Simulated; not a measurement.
# Be4Cu4Dy2, a composed functional: a self-consistent calculation at fixed positions

Program: an electronic-structure code (development build), plane waves with its own PAW datasets. The cell is a known structure type with other elements put in, at an estimated volume. It was generated, and needn't be a real material.

## Input

Lengths are in Å, energies in eV and positions fractional. Keys for the starting density, mixing and convergence are left out.

```yaml
crystal:
  lattice:
    - [3.823522, 0.0, 0.0]
    - [0.0, 3.823522, 0.0]
    - [0.0, 0.0, 9.001209]
  atoms:
    - { symbol: Be, position: [0.0, 0.5, 0.8785] }
    - { symbol: Be, position: [0.5, 0.0, 0.1215] }
    - { symbol: Cu, position: [0.0, 0.5, 0.6303] }
    - { symbol: Cu, position: [0.5, 0.0, 0.3697] }
    - { symbol: Dy, position: [0.0, 0.5, 0.239] }
    - { symbol: Dy, position: [0.5, 0.0, 0.761] }
    - { symbol: Be, position: [0.0, 0.0, 0.5] }
    - { symbol: Be, position: [0.5, 0.5, 0.5] }
    - { symbol: Cu, position: [0.0, 0.0, 0.0] }
    - { symbol: Cu, position: [0.5, 0.5, 0.0] }
kpoints:
  mp_grid: { grid: [5, 5, 2], shift: [0.0, 0.0, 0.5] }
magnetization:
  spin_polarized: false
scf:
  occupations: { method: fermi_dirac }
  lower_state_search: "off"
hamiltonian:
  pseudopotentials: { kind: paw }
  xc: { exchange: { slater: 0.69, rpw86: 0.31 }, correlation: lyp }
basis:
  ecutwfc: 420
```

## Result

- Free energy: -47434.9854 eV per cell, -4743.4985 eV per atom (its zero depends on the PAW datasets)
- Energy extrapolated to zero smearing: -47434.2225 eV per cell
- Valence electrons: 124
- k-points at the start of the run: 6
- Spin: not polarised

Electrons near each atom are the smooth valence density's integral over a sphere (radii in Å: Be 1.31, Cu 1.40, Dy 1.40). The spheres may overlap, only waves up to 11 Å⁻¹ are summed, and the values aren't ionic charges.

| Atom | Electrons |
|---|---|
| Be 1 | 2.29 |
| Be 2 | 2.29 |
| Cu 3 | 18.93 |
| Cu 4 | 18.93 |
| Dy 5 | 17.98 |
| Dy 6 | 17.98 |
| Be 7 | 2.03 |
| Be 8 | 2.03 |
| Cu 9 | 19.04 |
| Cu 10 | 19.04 |

Long-wave Fourier components of the smooth valence density, as its integral over the cell times exp(-iG·r), in electrons:

| h k l | d, Å | Re | Im |
|---|---|---|---|
| 0 0 1 | 9.001 | 13.3 | 0.00 |
| 0 0 2 | 4.501 | 2.25 | 0.00 |
| 0 1 1 | 3.519 | 0.00 | 4.09 |
| 0 1 -1 | 3.519 | 0.00 | -4.09 |
| 1 0 1 | 3.519 | 0.00 | -4.09 |
| 1 0 -1 | 3.519 | 0.00 | 4.09 |
| 0 0 3 | 3.000 | 44.4 | 0.00 |
| 0 1 2 | 2.914 | 0.00 | 30.9 |
| 0 1 -2 | 2.914 | 0.00 | -30.9 |
| 1 0 2 | 2.914 | 0.00 | -30.9 |
| 1 0 -2 | 2.914 | 0.00 | 30.9 |
| 1 1 0 | 2.704 | -23.4 | 0.00 |
| 1 -1 0 | 2.704 | -23.4 | 0.00 |
| 1 1 1 | 2.589 | 42.5 | 0.00 |

This state isn't known to be the ground state.
